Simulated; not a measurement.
# B4Rh6Tm2, PBE +U: a self-consistent calculation at fixed positions

Program: an electronic-structure code (development build), plane waves with its own PAW datasets. The cell is a known structure type with other elements put in, at an estimated volume. It was generated, and needn't be a real material.

## Input

Lengths are in Å, energies in eV and positions fractional. Keys for the starting density, mixing and convergence are left out.

```yaml
crystal:
  lattice:
    - [10.73057752, 0.0, 0.0]
    - [-2.68264388, 4.64647966, 0.0]
    - [0.0, 0.0, 2.9045823]
  atoms:
    - { symbol: B, position: [0.16665, 0.6667, 0.0] }
    - { symbol: B, position: [0.66665, 0.6667, 0.0] }
    - { symbol: B, position: [0.3333, 0.3333, 0.0] }
    - { symbol: B, position: [0.8333, 0.3333, 0.0] }
    - { symbol: Rh, position: [0.25, 0.0, 0.5], spin: 1.0 }
    - { symbol: Rh, position: [0.75, 0.0, 0.5], spin: 1.0 }
    - { symbol: Rh, position: [0.25, 0.5, 0.5], spin: 1.0 }
    - { symbol: Rh, position: [0.75, 0.5, 0.5], spin: 1.0 }
    - { symbol: Rh, position: [0.0, 0.5, 0.5], spin: 1.0 }
    - { symbol: Rh, position: [0.5, 0.5, 0.5], spin: 1.0 }
    - { symbol: Tm, position: [0.0, 0.0, 0.0], spin: 2.0 }
    - { symbol: Tm, position: [0.5, 0.0, 0.0], spin: 2.0 }
kpoints:
  mp_grid: { grid: [2, 4, 6], shift: [0.0, 0.0, 0.0] }
magnetization:
  spin_polarized: true
scf:
  occupations: { method: fermi_dirac, width: 0.019 }
hamiltonian:
  pseudopotentials: { kind: paw }
  xc: pbe
  hubbard:
    projectors: all-electron-ortho-atomic
    sites:
      - { species: Rh, l: d, u_eff: 2.75 }
      - { species: Tm, l: f, u_eff: 3.9 }
basis:
  ecutwfc: 420
```

## Result

- Free energy: -64858.0827 eV per cell, -5404.8402 eV per atom (its zero depends on the PAW datasets)
- Energy extrapolated to zero smearing: -64858.0762 eV per cell
- Valence electrons: 160
- k-points at the start of the run: 24
- Spin: collinear
- Total spin moment of the cell: about 2.7 μB

Electrons near each atom are the smooth valence density's integral over a sphere (radii in Å: B 1.15, Rh 1.40, Tm 1.40). The spheres may overlap, only waves up to 11 Å⁻¹ are summed, and the values aren't ionic charges. The spin moments are the program's own, from other spheres that don't overlap.

| Atom | Electrons | Spin moment, μB |
|---|---|---|
| B 1 | 3.27 | -0.01 |
| B 2 | 3.27 | -0.01 |
| B 3 | 3.27 | -0.01 |
| B 4 | 3.27 | -0.01 |
| Rh 5 | 16.97 | 0.03 |
| Rh 6 | 16.97 | 0.03 |
| Rh 7 | 16.96 | -0.06 |
| Rh 8 | 16.96 | -0.06 |
| Rh 9 | 16.96 | 0.04 |
| Rh 10 | 16.96 | 0.04 |
| Tm 11 | 21.03 | 1.35 |
| Tm 12 | 21.03 | 1.35 |

Long-wave Fourier components of the smooth valence density, as its integral over the cell times exp(-iG·r), in electrons:

| h k l | d, Å | Re | Im |
|---|---|---|---|
| 0 1 0 | 4.646 | 6.23 | 0.00 |
| 2 0 0 | 4.646 | 6.22 | 0.00 |
| 2 -1 0 | 4.646 | 6.22 | 0.00 |
| 0 0 1 | 2.905 | -26.6 | 0.00 |
| 2 1 0 | 2.683 | 14.1 | 0.00 |
| 2 -2 0 | 2.683 | 14.1 | 0.00 |
| 4 -1 0 | 2.683 | 14.2 | 0.00 |
| 0 1 1 | 2.463 | 43.6 | 0.00 |
| 0 1 -1 | 2.463 | 43.6 | 0.00 |
| 2 0 1 | 2.463 | 43.6 | 0.00 |
| 2 0 -1 | 2.463 | 43.6 | 0.00 |
| 2 -1 1 | 2.463 | 43.6 | 0.00 |
| 2 -1 -1 | 2.463 | 43.6 | 0.00 |
| 0 2 0 | 2.323 | 74.2 | 0.00 |

This state isn't known to be the ground state. An open f shell has many self-consistent states, and a run often ends in a higher one.
